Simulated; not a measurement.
# S2Au3Cs, PBE: a self-consistent calculation at fixed positions

Program: an electronic-structure code (development build), plane waves with its own PAW datasets. The cell matches entry 1510489 of the Crystallography Open Database, at 1.018 times its volume per atom.

## Input

Lengths are in Å, energies in eV and positions fractional. Keys for the starting density, mixing and convergence are left out.

```yaml
crystal:
  lattice:
    - [6.22811, 0.0, 0.0]
    - [-3.114055, 5.393702, 0.0]
    - [0.0, 0.0, 5.109625]
  atoms:
    - { symbol: S, position: [0.6667, 0.3333, 0.293] }
    - { symbol: S, position: [0.3333, 0.6667, 0.707] }
    - { symbol: Au, position: [0.5, 0.0, 0.0] }
    - { symbol: Au, position: [0.0, 0.5, 0.0] }
    - { symbol: Au, position: [0.5, 0.5, 0.0] }
    - { symbol: Cs, position: [0.0, 0.0, 0.5] }
kpoints:
  mp_grid: { grid: [4, 4, 4], shift: [0.0, 0.0, 0.5] }
magnetization:
  spin_polarized: false
scf:
  occupations: { method: fermi_dirac }
  lower_state_search: "off"
hamiltonian:
  pseudopotentials: { kind: paw }
  xc: pbe
basis:
  ecutwfc: 420
```

## Result

- Free energy: -46925.8658 eV per cell, -7820.9776 eV per atom (its zero depends on the PAW datasets)
- Energy extrapolated to zero smearing: -46925.8658 eV per cell
- Valence electrons: 78
- k-points at the start of the run: 20
- Spin: not polarised

Electrons near each atom are the smooth valence density's integral over a sphere (radii in Å: S 1.32, Au 1.40, Cs 1.40). The spheres may overlap, only waves up to 11 Å⁻¹ are summed, and the values aren't ionic charges.

| Atom | Electrons |
|---|---|
| S 1 | 5.51 |
| S 2 | 5.51 |
| Au 3 | 17.92 |
| Au 4 | 17.92 |
| Au 5 | 17.92 |
| Cs 6 | 6.68 |

Long-wave Fourier components of the smooth valence density, as the integral over the cell of the density times exp(-iG·r), in electrons:

| h k l | d, Å | Re | Im |
|---|---|---|---|
| 0 1 0 | 5.394 | -14.8 | 0.00 |
| 1 0 0 | 5.394 | -14.8 | 0.00 |
| 1 -1 0 | 5.394 | -14.8 | 0.00 |
| 0 0 1 | 5.110 | 39.3 | 0.00 |
| 0 1 1 | 3.709 | -22.7 | 0.00 |
| 0 1 -1 | 3.709 | -11.2 | 0.00 |
| 1 0 1 | 3.709 | -11.2 | 0.00 |
| 1 0 -1 | 3.709 | -22.7 | 0.00 |
| 1 -1 1 | 3.709 | -22.7 | 0.00 |
| 1 -1 -1 | 3.709 | -11.2 | 0.00 |
| 1 1 0 | 3.114 | -3.45 | 0.00 |
| 1 -2 0 | 3.114 | -3.45 | 0.00 |
| 2 -1 0 | 3.114 | -3.45 | 0.00 |
| 0 2 0 | 2.697 | 31.9 | 0.00 |

This state isn't known to be the ground state.
